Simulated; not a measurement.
# Sr2Se2, r2SCAN: a self-consistent calculation at fixed positions

Program: an electronic-structure code (development build), plane waves with its own PAW datasets. The cell is a slab in vacuum. It was generated, and needn't be a real material.

## Input

Lengths are in Å, energies in eV and positions fractional. Keys for the starting density, mixing and convergence are left out.

```yaml
crystal:
  lattice:
    - [4.430351, 0.0, 0.0]
    - [0.037816, 4.436197, 0.0]
    - [0.0, 0.0, 15.321875]
  atoms:
    - { symbol: Sr, position: [0.781852, 0.771549, 0.099328] }
    - { symbol: Sr, position: [0.220562, 0.18832, 0.295523] }
    - { symbol: Se, position: [0.231165, 0.251748, 0.103638] }
    - { symbol: Se, position: [0.763797, 0.768256, 0.297497] }
kpoints:
  mp_grid: { grid: [4, 4, 1], shift: [0.0, 0.0, 0.0] }
magnetization:
  spin_polarized: false
scf:
  occupations: { method: gaussian, width: 0.1662 }
  lower_state_search: "off"
hamiltonian:
  pseudopotentials: { kind: paw }
  xc: r2scan
basis:
  ecutwfc: 500
```

## Result

- Free energy: -18074.5991 eV per cell, -4518.6498 eV per atom (its zero depends on the PAW datasets)
- Energy extrapolated to zero smearing: -18074.5991 eV per cell
- Valence electrons: 52
- k-points at the start of the run: 10
- Spin: not polarised

Electrons near each atom are the smooth valence density's integral over a sphere (radii in Å: Sr 1.40, Se 1.40). The spheres may overlap, only waves up to 11 Å⁻¹ are summed, and the values aren't ionic charges.

| Atom | Electrons |
|---|---|
| Sr 1 | 8.01 |
| Sr 2 | 8.04 |
| Se 3 | 15.13 |
| Se 4 | 15.14 |

Long-wave Fourier components of the smooth valence density, as its integral over the cell times exp(-iG·r), in electrons:

| h k l | d, Å | Re | Im |
|---|---|---|---|
| 0 0 1 | 15.322 | 13.0 | -39.5 |
| 0 0 2 | 7.661 | -13.1 | -9.61 |
| 0 0 3 | 5.107 | 8.98 | -6.37 |
| 0 1 0 | 4.436 | 4.78 | 0.32 |
| 1 0 0 | 4.430 | 5.28 | 0.02 |
| 0 1 1 | 4.261 | 2.08 | -12.0 |
| 0 1 -1 | 4.261 | -3.16 | -3.57 |
| 1 0 1 | 4.256 | 3.95 | -11.6 |
| 1 0 -1 | 4.256 | -0.72 | -3.73 |
| 0 1 2 | 3.839 | -13.7 | -5.94 |
| 0 1 -2 | 3.839 | 7.90 | -8.73 |
| 1 0 2 | 3.835 | -11.7 | -8.44 |
| 1 0 -2 | 3.835 | 9.54 | -5.72 |
| 0 0 4 | 3.830 | -8.47 | -27.2 |

This state isn't known to be the ground state.
